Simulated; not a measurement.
# Cm2Cl6, r2SCAN +U: a self-consistent calculation at fixed positions

Program: an electronic-structure code (development build), plane waves with its own PAW datasets. The cell is strained, with displaced atoms. It was generated, and needn't be a real material.

## Input

Lengths are in Å, energies in eV and positions fractional. Keys for the starting density, mixing and convergence are left out.

```yaml
crystal:
  lattice:
    - [3.626821, 6.241297, -0.059222]
    - [-3.882782, 6.389076, -0.144673]
    - [0.048494, -0.066807, 4.112294]
  symmetry: { detect: false, time_reversal: true }
  atoms:
    - { symbol: Cm, position: [0.32466, 0.326483, 0.237267] }
    - { symbol: Cm, position: [0.665816, 0.653319, 0.769039] }
    - { symbol: Cl, position: [0.411523, 0.897555, 0.235931] }
    - { symbol: Cl, position: [0.097366, 0.304799, 0.749813] }
    - { symbol: Cl, position: [0.705375, 0.390812, 0.251289] }
    - { symbol: Cl, position: [0.6018, 0.084211, 0.719824] }
    - { symbol: Cl, position: [0.916372, 0.686152, 0.263261] }
    - { symbol: Cl, position: [0.301618, 0.610935, 0.746204] }
kpoints:
  mp_grid: { grid: [3, 3, 5], shift: [0.5, 0.5, 0.0] }
magnetization:
  spin_polarized: false
scf:
  occupations: { method: fermi_dirac }
hamiltonian:
  pseudopotentials: { kind: paw }
  xc: r2scan
  hubbard:
    projectors: all-electron-ortho-atomic
    sites: [{ species: Cm, l: f, u_eff: 4.28 }]
basis:
  ecutwfc: 500
```

## Result

- Free energy: -38904.5550 eV per cell, -4863.0694 eV per atom (its zero depends on the PAW datasets)
- Energy extrapolated to zero smearing: -38904.4280 eV per cell
- Valence electrons: 78
- k-points at the start of the run: 23
- Spin: not polarised

Electrons near each atom are the smooth valence density's integral over a sphere (radii in Å: Cm 1.40, Cl 1.28). The spheres may overlap, only waves up to 11 Å⁻¹ are summed, and the values aren't ionic charges.

| Atom | Electrons |
|---|---|
| Cm 1 | 15.28 |
| Cm 2 | 15.28 |
| Cl 3 | 6.31 |
| Cl 4 | 6.34 |
| Cl 5 | 6.30 |
| Cl 6 | 6.27 |
| Cl 7 | 6.29 |
| Cl 8 | 6.28 |

Eigenvalues of the Hubbard occupation matrices (for one spin):

- Cm 1 5f: 0.02 0.02 0.02 0.59 1.00 1.00 1.00
- Cm 2 5f: 0.02 0.02 0.03 0.56 1.00 1.00 1.00

Long-wave Fourier components of the smooth valence density, as its integral over the cell times exp(-iG·r), in electrons:

| h k l | d, Å | Re | Im |
|---|---|---|---|
| 0 1 0 | 6.564 | -19.3 | -0.47 |
| 1 0 0 | 6.341 | -17.7 | -0.36 |
| 1 1 0 | 6.309 | -19.2 | -1.58 |
| 0 0 1 | 4.110 | 1.38 | -0.11 |
| 1 -1 0 | 3.752 | 12.4 | 0.03 |
| 1 2 0 | 3.732 | 13.4 | 4.03 |
| 2 1 0 | 3.609 | 14.2 | 3.20 |
| 0 1 -1 | 3.541 | 10.2 | 1.27 |
| 1 1 -1 | 3.495 | -11.9 | -3.56 |
| 1 0 1 | 3.453 | -12.0 | -1.11 |
| 1 0 -1 | 3.444 | 10.0 | 0.24 |
| 0 1 1 | 3.429 | -12.5 | -0.10 |
| 1 1 1 | 3.395 | 10.3 | -0.07 |
| 0 2 0 | 3.282 | -10.7 | -1.23 |

This state isn't known to be the ground state.
